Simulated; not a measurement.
# Zn2P2O8Li2, a composed functional: a self-consistent calculation at fixed positions

Program: an electronic-structure code (development build), plane waves with its own PAW datasets. The cell is a known structure type with other elements put in, then strained and with its atoms displaced. It was generated, and needn't be a real material.

## Input

Lengths are in Å, energies in eV and positions fractional. Keys for the starting density, mixing and convergence are left out.

```yaml
crystal:
  lattice:
    - [4.226535, -0.027162, -0.072829]
    - [-0.027162, 4.256661, -0.028963]
    - [-0.12762, -0.050752, 7.577407]
  atoms:
    - { symbol: Zn, position: [0.508493, 0.005741, 0.169655] }
    - { symbol: Zn, position: [0.04075, 0.491177, 0.85068] }
    - { symbol: P, position: [0.007946, 0.507012, 0.26894] }
    - { symbol: P, position: [0.491869, 0.005236, 0.742982] }
    - { symbol: O, position: [0.1775, 0.307726, 0.125789] }
    - { symbol: O, position: [0.309399, 0.828339, 0.860203] }
    - { symbol: O, position: [0.789768, 0.699812, 0.12548] }
    - { symbol: O, position: [0.685805, 0.197105, 0.84844] }
    - { symbol: O, position: [0.198913, 0.721617, 0.377856] }
    - { symbol: O, position: [0.710492, 0.790434, 0.632019] }
    - { symbol: O, position: [0.803576, 0.313315, 0.380012] }
    - { symbol: O, position: [0.293429, 0.198041, 0.630924] }
    - { symbol: Li, position: [0.473004, 0.489742, 0.501577] }
    - { symbol: Li, position: [0.02135, 0.01867, 0.498094] }
kpoints:
  mp_grid: { grid: [4, 4, 3], shift: [0.5, 0.0, 0.5] }
magnetization:
  spin_polarized: false
scf:
  occupations: { method: fermi_dirac, width: 0.0109 }
  lower_state_search: "off"
hamiltonian:
  pseudopotentials: { kind: paw }
  xc:
    exchange: { pbe: { weight: 1.0, kappa: 1.044, mu: 0.1804 } }
    correlation: pbe
basis:
  ecutwfc: 420
```

## Result

- Free energy: -13039.0915 eV per cell, -931.3637 eV per atom (its zero depends on the PAW datasets)
- Energy extrapolated to zero smearing: -13039.0915 eV per cell
- Valence electrons: 88
- k-points at the start of the run: 24
- Spin: not polarised

Electrons near each atom are the smooth valence density's integral over a sphere (radii in Å: Zn 1.40, P 1.39, O 0.95, Li 1.40). The spheres may overlap, only waves up to 11 Å⁻¹ are summed, and the values aren't ionic charges.

| Atom | Electrons |
|---|---|
| Zn 1 | 11.59 |
| Zn 2 | 11.56 |
| P 3 | 10.17 |
| P 4 | 12.00 |
| O 5 | 5.88 |
| O 6 | 6.11 |
| O 7 | 5.85 |
| O 8 | 6.12 |
| O 9 | 6.05 |
| O 10 | 5.91 |
| O 11 | 6.00 |
| O 12 | 6.10 |
| Li 13 | 4.84 |
| Li 14 | 5.33 |

Long-wave Fourier components of the smooth valence density, as its integral over the cell times exp(-iG·r), in electrons:

| h k l | d, Å | Re | Im |
|---|---|---|---|
| 0 0 1 | 7.574 | 4.87 | 0.87 |
| 0 1 0 | 4.256 | 0.82 | -1.02 |
| 1 0 0 | 4.224 | -0.03 | -2.41 |
| 0 0 2 | 3.787 | -11.1 | 0.93 |
| 1 0 -1 | 3.744 | -2.14 | -1.54 |
| 0 1 -1 | 3.732 | -1.58 | 1.15 |
| 0 1 1 | 3.689 | 0.42 | -1.58 |
| 1 0 1 | 3.637 | 2.40 | 0.56 |
| 1 -1 0 | 3.018 | -19.0 | 1.47 |
| 1 1 0 | 2.979 | -20.1 | 0.29 |
| 1 0 -2 | 2.869 | 0.30 | -14.4 |
| 0 1 -2 | 2.849 | -3.26 | 14.2 |
| 1 -1 -1 | 2.818 | -10.5 | 1.62 |
| 0 1 2 | 2.810 | -2.97 | -13.1 |

This state isn't known to be the ground state.
